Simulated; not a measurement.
# Hg2Ca2S2O2, a composed functional: a self-consistent calculation at fixed positions

Program: an electronic-structure code (development build), plane waves with its own PAW datasets. The cell is a known structure type with other elements put in, then strained and with its atoms displaced. It was generated, and needn't be a real material.

## Input

Lengths are in Å, energies in eV and positions fractional. Keys for the starting density, mixing and convergence are left out.

```yaml
crystal:
  lattice:
    - [1.997252, 3.403959, 0.054031]
    - [-1.963961, 3.384739, -0.000245]
    - [0.164178, 0.093933, 11.846927]
  atoms:
    - { symbol: Hg, position: [0.977127, 0.009351, 0.441745] }
    - { symbol: Hg, position: [0.965132, 0.056978, 0.939398] }
    - { symbol: Ca, position: [0.341682, 0.345543, 0.711615] }
    - { symbol: Ca, position: [0.679053, 0.639952, 0.204148] }
    - { symbol: S, position: [0.667415, 0.714691, 0.527306] }
    - { symbol: S, position: [0.347227, 0.336313, 0.035042] }
    - { symbol: O, position: [0.001119, 0.980366, 0.289965] }
    - { symbol: O, position: [0.993724, 0.994095, 0.764577] }
kpoints:
  mp_grid: { grid: [5, 5, 2], shift: [0.5, 0.5, 0.5] }
magnetization:
  spin_polarized: false
scf:
  occupations: { method: fermi_dirac }
  lower_state_search: "off"
hamiltonian:
  pseudopotentials: { kind: paw }
  xc: { exchange: r2scan, correlation: pbesol }
basis:
  ecutwfc: 500
```

## Result

- Free energy: -34296.7057 eV per cell, -4287.0882 eV per atom (its zero depends on the PAW datasets)
- Energy extrapolated to zero smearing: -34296.7054 eV per cell
- Valence electrons: 84
- k-points at the start of the run: 25
- Spin: not polarised

Electrons near each atom are the smooth valence density's integral over a sphere (radii in Å: Hg 1.40, Ca 1.40, S 1.32, O 0.95). The spheres may overlap, only waves up to 11 Å⁻¹ are summed, and the values aren't ionic charges.

| Atom | Electrons |
|---|---|
| Hg 1 | 19.23 |
| Hg 2 | 18.74 |
| Ca 3 | 8.42 |
| Ca 4 | 8.34 |
| S 5 | 5.56 |
| S 6 | 5.49 |
| O 7 | 5.83 |
| O 8 | 5.68 |

Long-wave Fourier components of the smooth valence density, as its integral over the cell times exp(-iG·r), in electrons:

| h k l | d, Å | Re | Im |
|---|---|---|---|
| 0 0 1 | 11.842 | -0.75 | 0.28 |
| 0 0 2 | 5.921 | 10.0 | 15.4 |
| 0 0 3 | 3.947 | 0.57 | -2.05 |
| 1 0 0 | 3.435 | 27.5 | 5.68 |
| 0 1 0 | 3.406 | 26.6 | -4.75 |
| 1 1 0 | 3.394 | 28.4 | 1.07 |
| 1 0 1 | 3.327 | 7.33 | -1.86 |
| 0 1 -1 | 3.288 | -12.7 | -7.46 |
| 1 1 1 | 3.276 | -8.31 | -0.60 |
| 1 0 -1 | 3.271 | -9.53 | -1.09 |
| 0 1 1 | 3.260 | 7.23 | -6.09 |
| 1 1 -1 | 3.249 | 8.28 | -1.28 |
| 1 0 2 | 3.013 | 8.92 | 26.9 |
| 0 1 -2 | 2.973 | 9.82 | -26.9 |

This state isn't known to be the ground state.
